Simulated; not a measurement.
# F8Zn2Sr2, a composed functional: a self-consistent calculation at fixed positions

Program: an electronic-structure code (development build), plane waves with its own PAW datasets. The cell matches entry 1529059 of the Crystallography Open Database, at 1.035 times its volume per atom.

## Input

Lengths are in Å, energies in eV and positions fractional. Keys for the starting density, mixing and convergence are left out.

```yaml
crystal:
  lattice:
    - [0.0, 5.510687, 0.0]
    - [5.510687, 0.0, 0.0]
    - [2.755343, 2.755343, -5.895565]
  atoms:
    - { symbol: F, position: [0.227, 0.322, 0.836] }
    - { symbol: F, position: [0.072, 0.187, 0.336] }
    - { symbol: F, position: [0.937, 0.842, 0.836] }
    - { symbol: F, position: [0.592, 0.477, 0.336] }
    - { symbol: F, position: [0.523, 0.928, 0.664] }
    - { symbol: F, position: [0.678, 0.063, 0.164] }
    - { symbol: F, position: [0.813, 0.408, 0.664] }
    - { symbol: F, position: [0.158, 0.773, 0.164] }
    - { symbol: Zn, position: [0.0, 0.0, 0.0] }
    - { symbol: Zn, position: [0.75, 0.25, 0.5] }
    - { symbol: Sr, position: [0.5, 0.5, 0.0] }
    - { symbol: Sr, position: [0.25, 0.75, 0.5] }
kpoints:
  mp_grid: { grid: [4, 4, 3], shift: [0.0, 0.0, 0.5] }
magnetization:
  spin_polarized: false
scf:
  occupations: { method: fermi_dirac }
  lower_state_search: "off"
hamiltonian:
  pseudopotentials: { kind: paw }
  xc: { exchange: { slater: 0.26, rpbe: 0.74 }, correlation: pbesol }
basis:
  ecutwfc: 420
```

## Result

- Free energy: -20096.0563 eV per cell, -1674.6714 eV per atom (its zero depends on the PAW datasets)
- Energy extrapolated to zero smearing: -20096.0563 eV per cell
- Valence electrons: 100
- k-points at the start of the run: 26
- Spin: not polarised

Electrons near each atom are the smooth valence density's integral over a sphere (radii in Å: F 0.96, Zn 1.40, Sr 1.40). The spheres may overlap, only waves up to 11 Å⁻¹ are summed, and the values aren't ionic charges.

| Atom | Electrons |
|---|---|
| F 1 | 6.74 |
| F 2 | 6.74 |
| F 3 | 6.74 |
| F 4 | 6.74 |
| F 5 | 6.74 |
| F 6 | 6.74 |
| F 7 | 6.74 |
| F 8 | 6.74 |
| Zn 9 | 12.63 |
| Zn 10 | 12.63 |
| Sr 11 | 7.95 |
| Sr 12 | 7.95 |

Long-wave Fourier components of the smooth valence density, as its integral over the cell times exp(-iG·r), in electrons:

| h k l | d, Å | Re | Im |
|---|---|---|---|
| 0 1 1 | 4.992 | 7.24 | 7.24 |
| 1 0 1 | 4.992 | 7.24 | -7.24 |
| 0 1 0 | 4.992 | 7.24 | -7.24 |
| 1 0 0 | 4.992 | 7.24 | 7.24 |
| 1 1 2 | 3.251 | 28.5 | 0.00 |
| 1 -1 1 | 3.251 | 28.5 | 0.00 |
| 1 -1 -1 | 3.251 | 28.5 | 0.00 |
| 1 1 0 | 3.251 | 28.5 | 0.00 |
| 0 1 2 | 3.200 | 10.1 | -10.1 |
| 1 0 2 | 3.200 | 10.1 | 10.1 |
| 0 1 -1 | 3.200 | 10.1 | 10.1 |
| 1 0 -1 | 3.200 | 10.1 | -10.1 |
| 0 0 2 | 2.948 | 5.10 | 0.00 |
| 0 2 1 | 2.755 | -1.67 | 0.00 |

This state isn't known to be the ground state.
